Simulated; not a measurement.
# AuYb, LDA: a self-consistent calculation at fixed positions

Program: an electronic-structure code (development build), plane waves with its own PAW datasets. The cell is a known structure type with other elements put in, at an estimated volume. It was generated, and needn't be a real material.

## Input

Lengths are in Å, energies in eV and positions fractional. Keys for the starting density, mixing and convergence are left out.

```yaml
crystal:
  lattice:
    - [3.472805, 0.0, 0.0]
    - [0.0, 3.472805, 0.0]
    - [0.0, 0.0, 3.472805]
  atoms:
    - { symbol: Au, position: [0.0, 0.0, 0.0] }
    - { symbol: Yb, position: [0.5, 0.5, 0.5] }
kpoints:
  mp_grid: { grid: [5, 5, 5], shift: [0.0, 0.0, 0.0] }
magnetization:
  spin_polarized: false
scf:
  occupations: { method: cold, width: 0.0149 }
  lower_state_search: "off"
hamiltonian:
  pseudopotentials: { kind: paw }
  xc: lda
basis:
  ecutwfc: 420
```

## Result

- Free energy: -26427.3420 eV per cell, -13213.6710 eV per atom (its zero depends on the PAW datasets)
- Energy extrapolated to zero smearing: -26427.3418 eV per cell
- Valence electrons: 43
- k-points at the start of the run: 10
- Spin: not polarised

Electrons near each atom are the smooth valence density's integral over a sphere (radii in Å: Au 1.40, Yb 1.40). The spheres may overlap, only waves up to 11 Å⁻¹ are summed, and the values aren't ionic charges.

| Atom | Electrons |
|---|---|
| Au 1 | 17.95 |
| Yb 2 | 22.17 |

Long-wave Fourier components of the smooth valence density, as its integral over the cell times exp(-iG·r), in electrons:

| h k l | d, Å | Re | Im |
|---|---|---|---|
| 0 0 1 | 3.473 | -4.63 | 0.00 |
| 0 1 0 | 3.473 | -4.63 | 0.00 |
| 1 0 0 | 3.473 | -4.63 | 0.00 |
| 0 1 1 | 2.456 | 23.8 | 0.00 |
| 0 1 -1 | 2.456 | 23.8 | 0.00 |
| 1 0 1 | 2.456 | 23.8 | 0.00 |
| 1 0 -1 | 2.456 | 23.8 | 0.00 |
| 1 1 0 | 2.456 | 23.8 | 0.00 |
| 1 -1 0 | 2.456 | 23.8 | 0.00 |
| 1 1 1 | 2.005 | -4.98 | 0.00 |
| 1 1 -1 | 2.005 | -4.98 | 0.00 |
| 1 -1 1 | 2.005 | -4.98 | 0.00 |
| 1 -1 -1 | 2.005 | -4.98 | 0.00 |
| 0 0 2 | 1.736 | 15.3 | 0.00 |

This state isn't known to be the ground state.
